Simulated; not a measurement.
# Te4Hf2, r2SCAN: a self-consistent calculation at fixed positions

Program: an electronic-structure code (development build), plane waves with its own PAW datasets. The cell is a known structure type with other elements put in, at an estimated volume. It was generated, and needn't be a real material.

## Input

Lengths are in Å, energies in eV and positions fractional. Keys for the starting density, mixing and convergence are left out.

```yaml
crystal:
  lattice:
    - [0.0, 6.317363, 0.0]
    - [6.317363, 0.0, 0.0]
    - [3.158681, 3.158681, -5.080698]
  atoms:
    - { symbol: Te, position: [0.375, 0.3522, 0.75] }
    - { symbol: Te, position: [0.6478, 0.125, 0.25] }
    - { symbol: Te, position: [0.875, 0.8978, 0.75] }
    - { symbol: Te, position: [0.1022, 0.625, 0.25] }
    - { symbol: Hf, position: [0.0, 0.0, 0.0] }
    - { symbol: Hf, position: [0.75, 0.25, 0.5] }
kpoints:
  mp_grid: { grid: [4, 4, 4], shift: [0.0, 0.0, 0.5] }
magnetization:
  spin_polarized: false
scf:
  occupations: { method: fermi_dirac }
  lower_state_search: "off"
hamiltonian:
  pseudopotentials: { kind: paw }
  xc: r2scan
basis:
  ecutwfc: 500
```

## Result

- Free energy: -59445.7614 eV per cell, -9907.6269 eV per atom (its zero depends on the PAW datasets)
- Energy extrapolated to zero smearing: -59445.7614 eV per cell
- Valence electrons: 116
- k-points at the start of the run: 11
- Spin: not polarised

Electrons near each atom are the smooth valence density's integral over a sphere (radii in Å: Te 1.40, Hf 1.40). The spheres may overlap, only waves up to 11 Å⁻¹ are summed, and the values aren't ionic charges.

| Atom | Electrons |
|---|---|
| Te 1 | 14.49 |
| Te 2 | 14.49 |
| Te 3 | 14.49 |
| Te 4 | 14.49 |
| Hf 5 | 24.50 |
| Hf 6 | 24.50 |

Long-wave Fourier components of the smooth valence density, as the integral over the cell of the density times exp(-iG·r), in electrons:

| h k l | d, Å | Re | Im |
|---|---|---|---|
| 0 1 0 | 5.365 | 25.1 | -25.1 |
| 1 0 0 | 5.365 | 25.1 | 25.1 |
| 1 0 1 | 5.365 | 25.1 | -25.1 |
| 0 1 1 | 5.365 | 25.1 | 25.1 |
| 1 -1 1 | 3.355 | 37.2 | 41.0 |
| 1 1 0 | 3.355 | 37.2 | 41.0 |
| 1 1 2 | 3.355 | 37.2 | -41.0 |
| 1 -1 -1 | 3.355 | 37.2 | -41.0 |
| 0 2 1 | 3.159 | -2.55 | 0.00 |
| 2 0 1 | 3.159 | -2.55 | 0.00 |
| 0 1 2 | 2.985 | 15.5 | -15.5 |
| 0 1 -1 | 2.985 | 15.5 | 15.5 |
| 1 0 2 | 2.985 | 15.5 | 15.5 |
| 1 0 -1 | 2.985 | 15.5 | -15.5 |

This state isn't known to be the ground state.
